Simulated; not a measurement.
# Br2, PBE: a self-consistent calculation at fixed positions

Program: an electronic-structure code (development build), plane waves with its own PAW datasets. The cell is a crystal's, with a point defect. It was generated, and needn't be a real material.

## Input

Lengths are in Å, energies in eV and positions fractional. Keys for the starting density, mixing and convergence are left out.

```yaml
crystal:
  lattice:
    - [0.006676, 3.484451, -0.006047]
    - [3.623761, -1.735299, 0.003536]
    - [-0.120972, 1.752655, -6.15518]
  atoms:
    - { symbol: Br, position: [0.675848, 0.221393, 0.773282] }
    - { symbol: Br, position: [0.244019, 0.765847, 0.246846] }
kpoints:
  mp_grid: { grid: [6, 5, 3], shift: [0.0, 0.5, 0.5] }
magnetization:
  spin_polarized: false
scf:
  occupations: { method: fermi_dirac }
  lower_state_search: "off"
hamiltonian:
  pseudopotentials: { kind: paw }
  xc: pbe
basis:
  ecutwfc: 420
```

## Result

- Free energy: -5564.8882 eV per cell, -2782.4441 eV per atom (its zero depends on the PAW datasets)
- Energy extrapolated to zero smearing: -5564.7987 eV per cell
- Valence electrons: 14
- k-points at the start of the run: 46
- Spin: not polarised

Electrons near each atom are the smooth valence density's integral over a sphere (radii in Å: Br 1.40). The spheres may overlap, only waves up to 11 Å⁻¹ are summed, and the values aren't ionic charges.

| Atom | Electrons |
|---|---|
| Br 1 | 5.69 |
| Br 2 | 5.69 |

Long-wave Fourier components of the smooth valence density, as its integral over the cell times exp(-iG·r), in electrons:

| h k l | d, Å | Re | Im |
|---|---|---|---|
| 0 0 1 | 6.152 | 0.93 | -0.06 |
| 0 1 0 | 3.626 | 1.02 | 0.04 |
| 0 1 -1 | 3.152 | -5.84 | -0.60 |
| 0 1 1 | 3.097 | 5.68 | -0.13 |
| 0 0 2 | 3.076 | -5.66 | 0.72 |
| 1 0 0 | 3.052 | -1.18 | -0.30 |
| 1 -1 1 | 3.047 | -0.05 | -0.01 |
| 1 0 1 | 3.043 | -5.51 | -1.05 |
| 1 -1 0 | 3.030 | -5.47 | -1.18 |
| 1 -1 2 | 2.506 | 3.69 | 0.32 |
| 1 0 -1 | 2.503 | 3.35 | 1.09 |
| 1 0 2 | 2.489 | 0.16 | 0.02 |
| 1 -1 -1 | 2.477 | -0.54 | -0.15 |
| 0 1 -2 | 2.370 | -0.93 | -0.16 |

This state isn't known to be the ground state.
